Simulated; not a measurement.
# Zn2Mn4O8, PBE +U: a self-consistent calculation at fixed positions

Program: an electronic-structure code (development build), plane waves with its own PAW datasets. The cell is a known structure type with other elements put in, at an estimated volume. It was generated, and needn't be a real material. It carries a charge of +1 e.

## Input

Lengths are in Å, energies in eV and positions fractional. Keys for the starting density, mixing and convergence are left out.

```yaml
crystal:
  lattice:
    - [0.0, 3.97457256, 3.97457256]
    - [3.97457256, 0.0, 3.97457256]
    - [3.97457256, 3.97457256, 0.0]
  atoms:
    - { symbol: Zn, position: [0.125, 0.125, 0.125] }
    - { symbol: Zn, position: [0.875, 0.875, 0.875] }
    - { symbol: Mn, position: [0.5, 0.5, 0.5], spin: 4.5 }
    - { symbol: Mn, position: [0.0, 0.5, 0.5], spin: 4.5 }
    - { symbol: Mn, position: [0.5, 0.5, 0.0], spin: 4.5 }
    - { symbol: Mn, position: [0.5, 0.0, 0.5], spin: -4.5 }
    - { symbol: O, position: [0.2634, 0.2634, 0.2634] }
    - { symbol: O, position: [0.2902, 0.7366, 0.7366] }
    - { symbol: O, position: [0.2634, 0.2634, 0.7098] }
    - { symbol: O, position: [0.7366, 0.2902, 0.7366] }
    - { symbol: O, position: [0.7098, 0.2634, 0.2634] }
    - { symbol: O, position: [0.7366, 0.7366, 0.7366] }
    - { symbol: O, position: [0.2634, 0.7098, 0.2634] }
    - { symbol: O, position: [0.7366, 0.7366, 0.2902] }
kpoints:
  mp_grid: { grid: [4, 4, 4], shift: [0.0, 0.0, 0.0] }
magnetization:
  spin_polarized: true
scf:
  occupations: { method: methfessel_paxton, width: 0.0449 }
hamiltonian:
  pseudopotentials: { kind: paw }
  xc: pbe
  hubbard:
    projectors: all-electron-ortho-atomic
    sites: [{ species: Mn, l: d, u: 5.64, j: 0.9 }]
total_charge: 1
basis:
  ecutwfc: 420
```

## Result

- Free energy: -26776.7859 eV per cell, -1912.6276 eV per atom (its zero depends on the PAW datasets)
- Energy extrapolated to zero smearing: -26776.7859 eV per cell
- Valence electrons: 131
- k-points at the start of the run: 36 (the crystal's symmetry wasn't imposed)
- Spin: collinear
- Total spin moment of the cell: about 5.0 μB

Electrons near each atom are the smooth valence density's integral over a sphere (radii in Å: Zn 1.40, Mn 1.40, O 0.95). The spheres may overlap, only waves up to 11 Å⁻¹ are summed, and the values aren't ionic charges. The spin moments are the program's own, from other spheres that don't overlap.

| Atom | Electrons | Spin moment, μB |
|---|---|---|
| Zn 1 | 12.12 | 0.00 |
| Zn 2 | 12.12 | 0.00 |
| Mn 3 | 16.16 | 1.63 |
| Mn 4 | 16.03 | 2.57 |
| Mn 5 | 16.16 | 1.63 |
| Mn 6 | 16.16 | -1.59 |
| O 7 | 5.86 | -0.01 |
| O 8 | 5.88 | 0.02 |
| O 9 | 5.86 | -0.01 |
| O 10 | 5.86 | 0.00 |
| O 11 | 5.88 | 0.02 |
| O 12 | 5.86 | -0.01 |
| O 13 | 5.86 | 0.00 |
| O 14 | 5.86 | -0.01 |

Long-wave Fourier components of the smooth valence density, as the integral over the cell of the density times exp(-iG·r), in electrons:

| h k l | d, Å | Re | Im |
|---|---|---|---|
| 0 0 1 | 4.589 | -16.0 | 0.00 |
| 0 1 0 | 4.589 | -16.0 | 0.00 |
| 1 0 0 | 4.589 | -16.2 | 0.00 |
| 1 1 1 | 4.589 | 16.0 | 0.00 |
| 0 1 1 | 3.975 | -0.11 | 0.00 |
| 1 0 1 | 3.975 | 0.11 | 0.00 |
| 1 1 0 | 3.975 | 0.10 | 0.00 |
| 1 2 1 | 2.810 | -17.1 | 0.00 |
| 2 1 1 | 2.810 | -17.3 | 0.00 |
| 0 1 -1 | 2.810 | 17.1 | 0.00 |
| 1 0 -1 | 2.810 | 17.3 | 0.00 |
| 1 1 2 | 2.810 | -17.1 | 0.00 |
| 1 -1 0 | 2.810 | 17.3 | 0.00 |
| 0 1 2 | 2.397 | -26.7 | 0.00 |

A later search on this cell and these settings reached a state 1.1 meV per atom lower, so the state above isn't the ground state.
